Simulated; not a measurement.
# SrSnHGa, r2SCAN with spin-orbit coupling: a self-consistent calculation at fixed positions

Program: an electronic-structure code (development build), plane waves with its own PAW datasets. The cell matches entry 4124022 of the Crystallography Open Database, at 1.048 times its volume per atom.

## Input

Lengths are in Å, energies in eV and positions fractional. Keys for the starting density, mixing and convergence are left out.

```yaml
crystal:
  lattice:
    - [4.554273, 0.0, 0.0]
    - [-2.277137, 3.944121, 0.0]
    - [0.0, 0.0, 5.27385]
  atoms:
    - { symbol: Sr, position: [0.0, 0.0, 0.0] }
    - { symbol: Sn, position: [0.3333, 0.6667, 0.4521] }
    - { symbol: H, position: [0.6667, 0.3333, 0.9366] }
    - { symbol: Ga, position: [0.6667, 0.3333, 0.6006] }
kpoints:
  mp_grid: { grid: [5, 5, 4], shift: [0.0, 0.0, 0.5] }
magnetization:
  noncollinear: true
  spin_orbit: true
scf:
  occupations: { method: fermi_dirac }
hamiltonian:
  pseudopotentials: { kind: paw_fr }
  xc: r2scan
basis:
  ecutwfc: 500
```

## Result

- Free energy: -13385.0642 eV per cell, -3346.2660 eV per atom (its zero depends on the PAW datasets)
- Energy extrapolated to zero smearing: -13385.0629 eV per cell
- Valence electrons: 38
- k-points at the start of the run: 30
- Spin: spinor wavefunctions, with every site's spin moment under 0.01 μB

Electrons near each atom are the smooth valence density's integral over a sphere (radii in Å: Sr 1.40, Sn 1.40, H 0.66, Ga 1.40). The spheres may overlap, only waves up to 11 Å⁻¹ are summed, and the values aren't ionic charges.

| Atom | Electrons |
|---|---|
| Sr 1 | 7.96 |
| Sn 2 | 12.33 |
| H 3 | 0.66 |
| Ga 4 | 12.02 |

Long-wave Fourier components of the smooth valence density, as its integral over the cell times exp(-iG·r), in electrons:

| h k l | d, Å | Re | Im |
|---|---|---|---|
| 0 0 1 | 5.274 | -12.0 | 3.63 |
| 1 0 0 | 3.944 | -4.66 | 0.97 |
| 0 1 0 | 3.944 | -4.66 | -0.97 |
| 1 -1 0 | 3.944 | -4.67 | -0.97 |
| 1 0 1 | 3.159 | 5.09 | -0.49 |
| 1 0 -1 | 3.159 | 19.6 | 2.72 |
| 0 1 1 | 3.159 | 19.6 | -2.72 |
| 0 1 -1 | 3.159 | 5.09 | 0.49 |
| 1 -1 1 | 3.159 | 19.6 | -2.72 |
| 1 -1 -1 | 3.159 | 5.10 | 0.49 |
| 0 0 2 | 2.637 | 12.8 | -3.55 |
| 1 1 0 | 2.277 | 17.3 | 0.00 |
| 2 -1 0 | 2.277 | 17.3 | 0.00 |
| 1 -2 0 | 2.277 | 17.3 | 0.00 |

This state isn't known to be the ground state.
